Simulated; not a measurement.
# Se2YbNa, PBE: a self-consistent calculation at fixed positions

Program: an electronic-structure code (development build), plane waves with its own PAW datasets. The cell is a known structure type with other elements put in, then strained and with its atoms displaced. It was generated, and needn't be a real material.

## Input

Lengths are in Å, energies in eV and positions fractional. Keys for the starting density, mixing and convergence are left out.

```yaml
crystal:
  lattice:
    - [3.956061, -0.006194, 0.010879]
    - [-1.983394, 3.460908, -0.004599]
    - [-1.96127, 1.157355, 6.812083]
  atoms:
    - { symbol: Se, position: [0.239044, 0.732764, 0.810349] }
    - { symbol: Se, position: [0.666857, 0.228838, 0.205329] }
    - { symbol: Yb, position: [0.959775, 0.086392, 0.016168] }
    - { symbol: Na, position: [0.540591, 0.501238, 0.522877] }
kpoints:
  mp_grid: { grid: [5, 5, 3], shift: [0.5, 0.5, 0.5] }
magnetization:
  spin_polarized: false
scf:
  occupations: { method: fermi_dirac }
  lower_state_search: "off"
hamiltonian:
  pseudopotentials: { kind: paw }
  xc: pbe
basis:
  ecutwfc: 420
```

## Result

- Free energy: -26223.6815 eV per cell, -6555.9204 eV per atom (its zero depends on the PAW datasets)
- Energy extrapolated to zero smearing: -26223.5915 eV per cell
- Valence electrons: 65
- k-points at the start of the run: 38
- Spin: not polarised

Electrons near each atom are the smooth valence density's integral over a sphere (radii in Å: Se 1.40, Yb 1.40, Na 1.40). The spheres may overlap, only waves up to 11 Å⁻¹ are summed, and the values aren't ionic charges.

| Atom | Electrons |
|---|---|
| Se 1 | 15.24 |
| Se 2 | 15.32 |
| Yb 3 | 22.45 |
| Na 4 | 8.23 |

Long-wave Fourier components of the smooth valence density, as its integral over the cell times exp(-iG·r), in electrons:

| h k l | d, Å | Re | Im |
|---|---|---|---|
| 0 0 1 | 6.817 | 23.2 | -1.50 |
| 0 1 0 | 3.409 | 8.36 | -9.03 |
| 0 0 2 | 3.409 | 5.27 | -3.70 |
| 1 -1 -1 | 3.388 | 1.32 | 13.8 |
| 1 0 0 | 3.385 | 5.15 | 4.60 |
| 0 1 1 | 3.276 | -1.18 | -13.0 |
| 1 -1 0 | 3.264 | -3.54 | 6.70 |
| 1 0 -1 | 3.246 | 1.35 | -2.56 |
| 0 1 -1 | 2.864 | 40.7 | -2.51 |
| 1 0 1 | 2.855 | 39.1 | 4.25 |
| 1 -1 -2 | 2.847 | 33.4 | 18.7 |
| 0 1 2 | 2.641 | -7.39 | -8.76 |
| 1 -1 1 | 2.638 | -4.49 | 10.8 |
| 1 0 -2 | 2.622 | -0.52 | 3.20 |

This state isn't known to be the ground state.
